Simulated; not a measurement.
# Cl10Pb4Ag2, r2SCAN: a self-consistent calculation at fixed positions

Program: an electronic-structure code (development build), plane waves with its own PAW datasets. The cell is a known structure type with other elements put in, at an estimated volume. It was generated, and needn't be a real material.

## Input

Lengths are in Å, energies in eV and positions fractional. Keys for the starting density, mixing and convergence are left out.

```yaml
crystal:
  lattice:
    - [0.0, 6.747546, 0.0]
    - [7.98694, -3.373773, 0.0]
    - [0.792112, 0.0, -7.595118]
  atoms:
    - { symbol: Cl, position: [0.47157, 0.1752, 0.5796] }
    - { symbol: Cl, position: [0.29637, 0.8248, 0.9204] }
    - { symbol: Cl, position: [0.52843, 0.8248, 0.4204] }
    - { symbol: Cl, position: [0.70363, 0.1752, 0.0796] }
    - { symbol: Pb, position: [0.33551, 0.20716, 0.93609] }
    - { symbol: Pb, position: [0.12835, 0.79284, 0.56391] }
    - { symbol: Pb, position: [0.66449, 0.79284, 0.06391] }
    - { symbol: Pb, position: [0.87165, 0.20716, 0.43609] }
    - { symbol: Ag, position: [0.5, 0.5, 0.5] }
    - { symbol: Ag, position: [0.0, 0.5, 0.0] }
    - { symbol: Cl, position: [0.13548, 0.4411, 0.68109] }
    - { symbol: Cl, position: [0.69438, 0.5589, 0.81891] }
    - { symbol: Cl, position: [0.86452, 0.5589, 0.31891] }
    - { symbol: Cl, position: [0.30562, 0.4411, 0.18109] }
    - { symbol: Cl, position: [0.075, 0.0, 0.25] }
    - { symbol: Cl, position: [0.925, 0.0, 0.75] }
kpoints:
  mp_grid: { grid: [3, 3, 3], shift: [0.0, 0.0, 0.5] }
magnetization:
  spin_polarized: false
scf:
  occupations: { method: fermi_dirac }
  lower_state_search: "off"
hamiltonian:
  pseudopotentials: { kind: paw }
  xc: r2scan
basis:
  ecutwfc: 500
```

## Result

- Free energy: -73745.7891 eV per cell, -4609.1118 eV per atom (its zero depends on the PAW datasets)
- Energy extrapolated to zero smearing: -73745.7891 eV per cell
- Valence electrons: 164
- k-points at the start of the run: 10
- Spin: not polarised

Electrons near each atom are the smooth valence density's integral over a sphere (radii in Å: Cl 1.28, Pb 1.40, Ag 1.40). The spheres may overlap, only waves up to 11 Å⁻¹ are summed, and the values aren't ionic charges.

| Atom | Electrons |
|---|---|
| Cl 1 | 6.22 |
| Cl 2 | 6.22 |
| Cl 3 | 6.22 |
| Cl 4 | 6.22 |
| Pb 5 | 11.72 |
| Pb 6 | 11.72 |
| Pb 7 | 11.72 |
| Pb 8 | 11.72 |
| Ag 9 | 17.90 |
| Ag 10 | 17.90 |
| Cl 11 | 6.22 |
| Cl 12 | 6.22 |
| Cl 13 | 6.22 |
| Cl 14 | 6.22 |
| Cl 15 | 6.21 |
| Cl 16 | 6.21 |

Long-wave Fourier components of the smooth valence density, as its integral over the cell times exp(-iG·r), in electrons:

| h k l | d, Å | Re | Im |
|---|---|---|---|
| 0 1 0 | 7.944 | -21.8 | 0.00 |
| 1 0 0 | 6.211 | 3.38 | 0.00 |
| 1 -1 0 | 6.211 | 3.38 | 0.00 |
| 1 0 1 | 4.906 | 23.0 | 0.00 |
| 1 -1 -1 | 4.906 | -23.0 | 0.00 |
| 1 0 -1 | 4.715 | -0.84 | 0.00 |
| 1 -1 1 | 4.715 | 0.84 | 0.00 |
| 1 1 0 | 4.166 | -0.57 | 0.00 |
| 1 -2 0 | 4.166 | -0.57 | 0.00 |
| 0 2 0 | 3.972 | 10.1 | 0.00 |
| 0 0 2 | 3.798 | 42.8 | 0.00 |
| 1 1 1 | 3.785 | -50.9 | 0.00 |
| 1 -2 -1 | 3.785 | 50.9 | 0.00 |
| 0 1 2 | 3.574 | -9.73 | 0.00 |

This state isn't known to be the ground state.
